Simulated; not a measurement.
# Sr2Cu3S2O2, a composed functional: a self-consistent calculation at fixed positions

Program: an electronic-structure code (development build), plane waves with its own PAW datasets. The cell is strained, with displaced atoms. It was generated, and needn't be a real material.

## Input

Lengths are in Å, energies in eV and positions fractional. Keys for the starting density, mixing and convergence are left out.

```yaml
crystal:
  lattice:
    - [0.041653, 3.818041, 0.014511]
    - [3.806026, 0.041653, -0.018055]
    - [1.965792, 1.896129, -8.911581]
  atoms:
    - { symbol: Sr, position: [0.585212, 0.601562, 0.812757] }
    - { symbol: Sr, position: [0.416201, 0.411863, 0.179675] }
    - { symbol: Cu, position: [0.999715, 0.040026, 0.983163] }
    - { symbol: S, position: [0.202532, 0.202493, 0.623739] }
    - { symbol: S, position: [0.79954, 0.822093, 0.350641] }
    - { symbol: Cu, position: [0.2838, 0.750539, 0.500075] }
    - { symbol: Cu, position: [0.765786, 0.22066, 0.503568] }
    - { symbol: O, position: [0.044565, 0.472176, 0.977511] }
    - { symbol: O, position: [0.505519, 0.99234, 0.992556] }
kpoints:
  mp_grid: { grid: [5, 5, 2], shift: [0.0, 0.0, 0.5] }
magnetization:
  spin_polarized: false
scf:
  occupations: { method: fermi_dirac }
  lower_state_search: "off"
hamiltonian:
  pseudopotentials: { kind: paw }
  xc: { exchange: r2scan, correlation: pbe }
basis:
  ecutwfc: 500
```

## Result

- Free energy: -29957.5593 eV per cell, -3328.6177 eV per atom (its zero depends on the PAW datasets)
- Energy extrapolated to zero smearing: -29957.5332 eV per cell
- Valence electrons: 101
- k-points at the start of the run: 25
- Spin: not polarised

Electrons near each atom are the smooth valence density's integral over a sphere (radii in Å: Sr 1.40, Cu 1.40, S 1.32, O 0.95). The spheres may overlap, only waves up to 11 Å⁻¹ are summed, and the values aren't ionic charges.

| Atom | Electrons |
|---|---|
| Sr 1 | 8.20 |
| Sr 2 | 8.07 |
| Cu 3 | 19.86 |
| S 4 | 5.81 |
| S 5 | 5.67 |
| Cu 6 | 19.21 |
| Cu 7 | 19.13 |
| O 8 | 5.90 |
| O 9 | 5.78 |

Long-wave Fourier components of the smooth valence density, as its integral over the cell times exp(-iG·r), in electrons:

| h k l | d, Å | Re | Im |
|---|---|---|---|
| 0 0 1 | 8.909 | -6.73 | 3.05 |
| 0 0 2 | 4.455 | 49.8 | 4.12 |
| 1 0 0 | 3.739 | 5.87 | -0.86 |
| 0 1 1 | 3.729 | 6.63 | -3.44 |
| 1 0 1 | 3.727 | 11.3 | 0.77 |
| 0 1 0 | 3.714 | 11.3 | -4.04 |
| 1 0 -1 | 3.223 | 12.1 | -2.96 |
| 0 1 2 | 3.218 | 13.0 | -2.40 |
| 1 0 2 | 3.200 | 9.72 | 2.25 |
| 0 1 -1 | 3.190 | 7.01 | -4.87 |
| 0 0 3 | 2.970 | -11.1 | 8.47 |
| 1 1 1 | 2.725 | -9.71 | -0.48 |
| 1 -1 0 | 2.666 | -9.22 | 13.0 |
| 1 0 -2 | 2.615 | 21.4 | -5.21 |

This state isn't known to be the ground state.
